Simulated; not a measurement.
# Ti2, PBE: a self-consistent calculation at fixed positions

Program: an electronic-structure code (development build), plane waves with its own PAW datasets. The cell is a known structure type with other elements put in, then strained and with its atoms displaced. It was generated, and needn't be a real material.

## Input

Lengths are in Å, energies in eV and positions fractional. Keys for the starting density, mixing and convergence are left out.

```yaml
crystal:
  lattice:
    - [3.050723, 0.008687, 0.005369]
    - [0.008687, 3.040903, 0.015307]
    - [0.005369, 0.015307, 3.040032]
  atoms:
    - { symbol: Ti, position: [0.010638, 0.053955, 0.975844] }
    - { symbol: Ti, position: [0.470172, 0.510393, 0.510314] }
kpoints:
  mp_grid: { grid: [6, 6, 6], shift: [0.0, 0.0, 0.0] }
magnetization:
  spin_polarized: false
scf:
  occupations: { method: fermi_dirac }
  lower_state_search: "off"
hamiltonian:
  pseudopotentials: { kind: paw }
  xc: pbe
basis:
  ecutwfc: 420
```

## Result

- Free energy: -4998.4950 eV per cell, -2499.2475 eV per atom (its zero depends on the PAW datasets)
- Energy extrapolated to zero smearing: -4998.4418 eV per cell
- Valence electrons: 24
- k-points at the start of the run: 112
- Spin: not polarised

Electrons near each atom are the smooth valence density's integral over a sphere (radii in Å: Ti 1.40). The spheres may overlap, only waves up to 11 Å⁻¹ are summed, and the values aren't ionic charges.

| Atom | Electrons |
|---|---|
| Ti 1 | 11.43 |
| Ti 2 | 11.43 |

Long-wave Fourier components of the smooth valence density, as its integral over the cell times exp(-iG·r), in electrons:

| h k l | d, Å | Re | Im |
|---|---|---|---|
| 1 0 0 | 3.051 | 0.12 | -1.90 |
| 0 1 0 | 3.041 | -0.41 | -2.00 |
| 0 0 1 | 3.040 | -0.07 | 1.61 |
| 0 1 1 | 2.161 | 10.5 | -1.68 |
| 1 1 0 | 2.160 | 10.1 | -1.45 |
| 1 0 1 | 2.157 | 10.5 | 1.10 |
| 1 0 -1 | 2.150 | 10.3 | 0.17 |
| 1 -1 0 | 2.147 | 10.2 | 2.73 |
| 0 1 -1 | 2.139 | 9.87 | -2.47 |
| 1 1 1 | 1.769 | -0.12 | -1.23 |
| 1 -1 -1 | 1.758 | 0.17 | -0.76 |
| 1 1 -1 | 1.753 | -0.53 | -2.82 |
| 1 -1 1 | 1.750 | -0.28 | 0.88 |
| 2 0 0 | 1.525 | 6.07 | 0.73 |

This state isn't known to be the ground state.
